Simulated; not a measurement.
# RuSr2H6, a composed functional: a self-consistent calculation at fixed positions

Program: an electronic-structure code (development build), plane waves with its own PAW datasets. The cell matches entry 1541263 of the Crystallography Open Database, at 1.017 times its volume per atom.

## Input

Lengths are in Å, energies in eV and positions fractional. Keys for the starting density, mixing and convergence are left out.

```yaml
crystal:
  lattice:
    - [0.0, 3.821702, 3.821702]
    - [3.821702, 0.0, 3.821702]
    - [3.821702, 3.821702, 0.0]
  atoms:
    - { symbol: Ru, position: [0.0, 0.0, 0.0] }
    - { symbol: Sr, position: [0.25, 0.25, 0.25] }
    - { symbol: Sr, position: [0.75, 0.75, 0.75] }
    - { symbol: H, position: [0.777, 0.223, 0.223] }
    - { symbol: H, position: [0.223, 0.777, 0.223] }
    - { symbol: H, position: [0.223, 0.777, 0.777] }
    - { symbol: H, position: [0.777, 0.223, 0.777] }
    - { symbol: H, position: [0.223, 0.223, 0.777] }
    - { symbol: H, position: [0.777, 0.777, 0.223] }
kpoints:
  mp_grid: { grid: [4, 4, 4], shift: [0.0, 0.0, 0.0] }
magnetization:
  spin_polarized: false
scf:
  occupations: { method: fermi_dirac }
  lower_state_search: "off"
hamiltonian:
  pseudopotentials: { kind: paw }
  xc: { exchange: r2scan, correlation: pbesol }
basis:
  ecutwfc: 500
```

## Result

- Free energy: -13125.7544 eV per cell, -1458.4172 eV per atom (its zero depends on the PAW datasets)
- Energy extrapolated to zero smearing: -13125.7544 eV per cell
- Valence electrons: 42
- k-points at the start of the run: 8
- Spin: not polarised

Electrons near each atom are the smooth valence density's integral over a sphere (radii in Å: Ru 1.40, Sr 1.40, H 0.66). The spheres may overlap, only waves up to 11 Å⁻¹ are summed, and the values aren't ionic charges.

| Atom | Electrons |
|---|---|
| Ru 1 | 15.69 |
| Sr 2 | 8.00 |
| Sr 3 | 8.00 |
| H 4 | 0.71 |
| H 5 | 0.71 |
| H 6 | 0.71 |
| H 7 | 0.71 |
| H 8 | 0.71 |
| H 9 | 0.71 |

Long-wave Fourier components of the smooth valence density, as its integral over the cell times exp(-iG·r), in electrons:

| h k l | d, Å | Re | Im |
|---|---|---|---|
| 0 0 1 | 4.413 | 13.5 | 0.00 |
| 0 1 0 | 4.413 | 13.5 | 0.00 |
| 1 0 0 | 4.413 | 13.5 | 0.00 |
| 1 1 1 | 4.413 | 13.5 | 0.00 |
| 0 1 1 | 3.822 | 1.66 | 0.00 |
| 1 0 1 | 3.822 | 1.66 | 0.00 |
| 1 1 0 | 3.822 | 1.66 | 0.00 |
| 0 1 -1 | 2.702 | 15.5 | 0.00 |
| 1 0 -1 | 2.702 | 15.5 | 0.00 |
| 1 1 2 | 2.702 | 15.5 | 0.00 |
| 1 2 1 | 2.702 | 15.5 | 0.00 |
| 1 -1 0 | 2.702 | 15.5 | 0.00 |
| 2 1 1 | 2.702 | 15.5 | 0.00 |
| 0 1 2 | 2.305 | 6.82 | 0.00 |

This state isn't known to be the ground state.
